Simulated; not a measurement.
# CdO3H3, r2SCAN: a self-consistent calculation at fixed positions

Program: an electronic-structure code (development build), plane waves with its own PAW datasets. The system is an isolated atom, molecule or cluster in a periodic box.

## Input

Lengths are in Å, energies in eV and positions fractional. Keys for the starting density, mixing and convergence are left out.

```yaml
crystal:
  lattice:
    - [13.285406, 0.0, 0.0]
    - [0.0, 12.481598, 0.0]
    - [0.0, 0.0, 13.145069]
  atoms:
    - { symbol: Cd, position: [0.485079757, 0.595265937, 0.481803263] }
    - { symbol: O, position: [0.380246405, 0.584341242, 0.583333045] }
    - { symbol: H, position: [0.387992653, 0.517982708, 0.615694079] }
    - { symbol: O, position: [0.477682128, 0.471541341, 0.384305921] }
    - { symbol: H, position: [0.485563846, 0.404734063, 0.414772357] }
    - { symbol: O, position: [0.616926611, 0.58310591, 0.54899008] }
    - { symbol: H, position: [0.619753595, 0.52129416, 0.578969069] }
kpoints:
  mp_grid: { grid: [1, 1, 1], shift: [0.0, 0.0, 0.0] }
magnetization:
  spin_polarized: false
scf:
  occupations: { method: gaussian, width: 0.0547 }
  lower_state_search: "off"
hamiltonian:
  pseudopotentials: { kind: paw }
  xc: r2scan
basis:
  ecutwfc: 500
```

## Result

- Free energy: -10015.6020 eV per cell, -1430.8003 eV per atom (its zero depends on the PAW datasets)
- Energy extrapolated to zero smearing: -10015.5778 eV per cell
- Valence electrons: 41
- k-points at the start of the run: 1
- Spin: not polarised

Electrons near each atom are the smooth valence density's integral over a sphere (radii in Å: Cd 1.40, O 0.95, H 0.66). The spheres may overlap, only waves up to 11 Å⁻¹ are summed, and the values aren't ionic charges.

| Atom | Electrons |
|---|---|
| Cd 1 | 19.15 |
| O 2 | 5.84 |
| H 3 | 1.14 |
| O 4 | 5.81 |
| H 5 | 1.15 |
| O 6 | 5.89 |
| H 7 | 1.36 |

Long-wave Fourier components of the smooth valence density, as its integral over the cell times exp(-iG·r), in electrons:

| h k l | d, Å | Re | Im |
|---|---|---|---|
| 1 0 0 | 13.285 | -36.3 | -2.77 |
| 0 0 1 | 13.145 | -36.9 | -0.79 |
| 0 1 0 | 12.482 | -34.9 | 15.6 |
| 1 0 1 | 9.344 | 32.8 | 4.28 |
| 1 0 -1 | 9.344 | 32.5 | -0.21 |
| 1 1 0 | 9.097 | 31.7 | -11.2 |
| 1 -1 0 | 9.097 | 30.0 | 15.9 |
| 0 1 1 | 9.051 | 28.7 | -13.9 |
| 0 1 -1 | 9.051 | 33.7 | -16.0 |
| 1 1 1 | 7.480 | -26.6 | 9.58 |
| 1 1 -1 | 7.480 | -29.9 | 13.2 |
| 1 -1 1 | 7.480 | -28.8 | -17.5 |
| 1 -1 -1 | 7.480 | -25.2 | -12.1 |
| 2 0 0 | 6.643 | 24.9 | 5.07 |

This state isn't known to be the ground state.
